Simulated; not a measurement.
# S4Na6Au2, a composed functional: a self-consistent calculation at fixed positions

Program: an electronic-structure code (development build), plane waves with its own PAW datasets. The cell is strained, with displaced atoms. It was generated, and needn't be a real material.

## Input

Lengths are in Å, energies in eV and positions fractional. Keys for the starting density, mixing and convergence are left out.

```yaml
crystal:
  lattice:
    - [3.759439, 2.184049, 5.646807]
    - [-3.858939, 2.255757, 5.686654]
    - [0.012351, -4.453304, 5.672075]
  atoms:
    - { symbol: S, position: [0.135841, 0.138447, 0.139762] }
    - { symbol: S, position: [0.362936, 0.355574, 0.355247] }
    - { symbol: S, position: [0.855966, 0.855977, 0.868336] }
    - { symbol: S, position: [0.645421, 0.642332, 0.640022] }
    - { symbol: Na, position: [0.958833, 0.544849, 0.250195] }
    - { symbol: Na, position: [0.251025, 0.981298, 0.529236] }
    - { symbol: Na, position: [0.535079, 0.234208, 0.97693] }
    - { symbol: Na, position: [0.025811, 0.467735, 0.74668] }
    - { symbol: Na, position: [0.74152, 0.032479, 0.472025] }
    - { symbol: Na, position: [0.475354, 0.750347, 0.019656] }
    - { symbol: Au, position: [0.98804, 0.005037, 0.017149] }
    - { symbol: Au, position: [0.491146, 0.4954, 0.492483] }
kpoints:
  mp_grid: { grid: [3, 3, 3], shift: [0.0, 0.0, 0.5] }
magnetization:
  spin_polarized: false
scf:
  occupations: { method: fermi_dirac }
  lower_state_search: "off"
hamiltonian:
  pseudopotentials: { kind: paw }
  xc: { exchange: rpbe, correlation: lda }
basis:
  ecutwfc: 420
```

## Result

- Free energy: -39219.3500 eV per cell, -3268.2792 eV per atom (its zero depends on the PAW datasets)
- Energy extrapolated to zero smearing: -39219.3500 eV per cell
- Valence electrons: 116
- k-points at the start of the run: 14
- Spin: not polarised

Electrons near each atom are the smooth valence density's integral over a sphere (radii in Å: S 1.32, Na 1.40, Au 1.40). The spheres may overlap, only waves up to 11 Å⁻¹ are summed, and the values aren't ionic charges.

| Atom | Electrons |
|---|---|
| S 1 | 5.45 |
| S 2 | 5.46 |
| S 3 | 5.38 |
| S 4 | 5.35 |
| Na 5 | 8.25 |
| Na 6 | 8.24 |
| Na 7 | 8.26 |
| Na 8 | 8.26 |
| Na 9 | 8.27 |
| Na 10 | 8.26 |
| Au 11 | 17.97 |
| Au 12 | 17.91 |

Long-wave Fourier components of the smooth valence density, as the integral over the cell of the density times exp(-iG·r), in electrons:

| h k l | d, Å | Re | Im |
|---|---|---|---|
| 0 1 0 | 6.226 | 1.19 | -0.94 |
| 0 0 1 | 6.215 | 0.20 | -2.62 |
| 1 0 0 | 6.102 | -0.52 | 1.99 |
| 1 1 1 | 5.668 | 1.91 | -3.40 |
| 1 1 0 | 5.245 | 16.6 | 1.87 |
| 1 0 1 | 5.227 | 19.1 | 1.72 |
| 0 1 1 | 5.220 | 19.2 | -0.26 |
| 0 1 -1 | 3.873 | 25.1 | 1.75 |
| 1 0 -1 | 3.810 | 23.5 | 3.16 |
| 1 -1 0 | 3.808 | 23.6 | 0.64 |
| 1 2 1 | 3.598 | 22.1 | 1.87 |
| 1 1 2 | 3.588 | 22.4 | 0.50 |
| 2 1 1 | 3.552 | 22.6 | 2.44 |
| 1 1 -1 | 3.273 | -1.04 | 1.91 |

This state isn't known to be the ground state.
